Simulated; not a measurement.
# Y2Os4Ga4Be2Li2Sb2, PBE: a self-consistent calculation at fixed positions

Program: an electronic-structure code (development build), plane waves with its own PAW datasets. The cell is a stack of two films. It was generated, and needn't be a real material.

## Input

Lengths are in Å, energies in eV and positions fractional. Keys for the starting density, mixing and convergence are left out.

```yaml
crystal:
  lattice:
    - [7.997114, -0.012228, 0.11227]
    - [1.072034, -4.161524, 0.028045]
    - [0.125481, -0.029314, 8.996875]
  atoms:
    - { symbol: "Y", position: [0.929149, 0.594292, 0.129322] }
    - { symbol: "Y", position: [0.539967, 0.729117, 0.440843] }
    - { symbol: Os, position: [0.341429, 0.368256, 0.225111] }
    - { symbol: Os, position: [0.933597, 0.551179, 0.510314] }
    - { symbol: Os, position: [0.54309, 0.768486, 0.081657] }
    - { symbol: Os, position: [0.135806, 0.994548, 0.363574] }
    - { symbol: Ga, position: [0.252242, 0.92855, 0.096843] }
    - { symbol: Ga, position: [0.840215, 0.138598, 0.395184] }
    - { symbol: Ga, position: [0.665741, 0.220264, 0.181058] }
    - { symbol: Ga, position: [0.254329, 0.426887, 0.463253] }
    - { symbol: Be, position: [0.094826, 0.10962, 0.730389] }
    - { symbol: Be, position: [0.636179, 0.838682, 0.689592] }
    - { symbol: Li, position: [0.329172, 0.525205, 0.674754] }
    - { symbol: Li, position: [0.669347, 0.279386, 0.83545] }
    - { symbol: Sb, position: [0.431286, 0.938085, 0.856934] }
    - { symbol: Sb, position: [0.950194, 0.671153, 0.800736] }
kpoints:
  mp_grid: { grid: [3, 4, 2], shift: [0.5, 0.5, 0.0] }
magnetization:
  spin_polarized: false
scf:
  occupations: { method: fermi_dirac }
  lower_state_search: "off"
hamiltonian:
  pseudopotentials: { kind: paw }
  xc: pbe
basis:
  ecutwfc: 420
```

## Result

- Free energy: -81925.8493 eV per cell, -5120.3656 eV per atom (its zero depends on the PAW datasets)
- Energy extrapolated to zero smearing: -81925.6888 eV per cell
- Valence electrons: 178
- k-points at the start of the run: 12
- Spin: not polarised

Electrons near each atom are the smooth valence density's integral over a sphere (radii in Å: Y 1.40, Os 1.40, Ga 1.40, Be 1.31, Li 1.40, Sb 1.40). The spheres may overlap, only waves up to 11 Å⁻¹ are summed, and the values aren't ionic charges.

| Atom | Electrons |
|---|---|
| Y 1 | 8.82 |
| Y 2 | 8.91 |
| Os 3 | 14.99 |
| Os 4 | 14.84 |
| Os 5 | 15.27 |
| Os 6 | 14.91 |
| Ga 7 | 12.69 |
| Ga 8 | 12.70 |
| Ga 9 | 12.51 |
| Ga 10 | 12.87 |
| Be 11 | 1.55 |
| Be 12 | 2.00 |
| Li 13 | 3.06 |
| Li 14 | 2.71 |
| Sb 15 | 13.67 |
| Sb 16 | 13.30 |

Long-wave Fourier components of the smooth valence density, as its integral over the cell times exp(-iG·r), in electrons:

| h k l | d, Å | Re | Im |
|---|---|---|---|
| 0 0 1 | 8.994 | -5.95 | -39.6 |
| 1 0 0 | 7.739 | -1.59 | -11.7 |
| 1 0 1 | 5.942 | -36.5 | 8.68 |
| 1 0 -1 | 5.794 | -20.2 | -6.33 |
| 0 0 2 | 4.497 | 3.19 | 7.94 |
| 0 1 0 | 4.160 | -0.39 | 12.1 |
| 1 1 0 | 4.120 | -13.3 | -5.99 |
| 1 0 2 | 3.932 | 6.98 | 12.8 |
| 2 0 0 | 3.870 | 4.75 | 17.4 |
| 1 0 -2 | 3.846 | 0.13 | -13.2 |
| 0 1 1 | 3.785 | -3.24 | 9.96 |
| 1 1 1 | 3.774 | -5.41 | -33.5 |
| 0 1 -1 | 3.767 | 37.7 | 20.0 |
| 1 1 -1 | 3.718 | -4.51 | 9.94 |

This state isn't known to be the ground state.
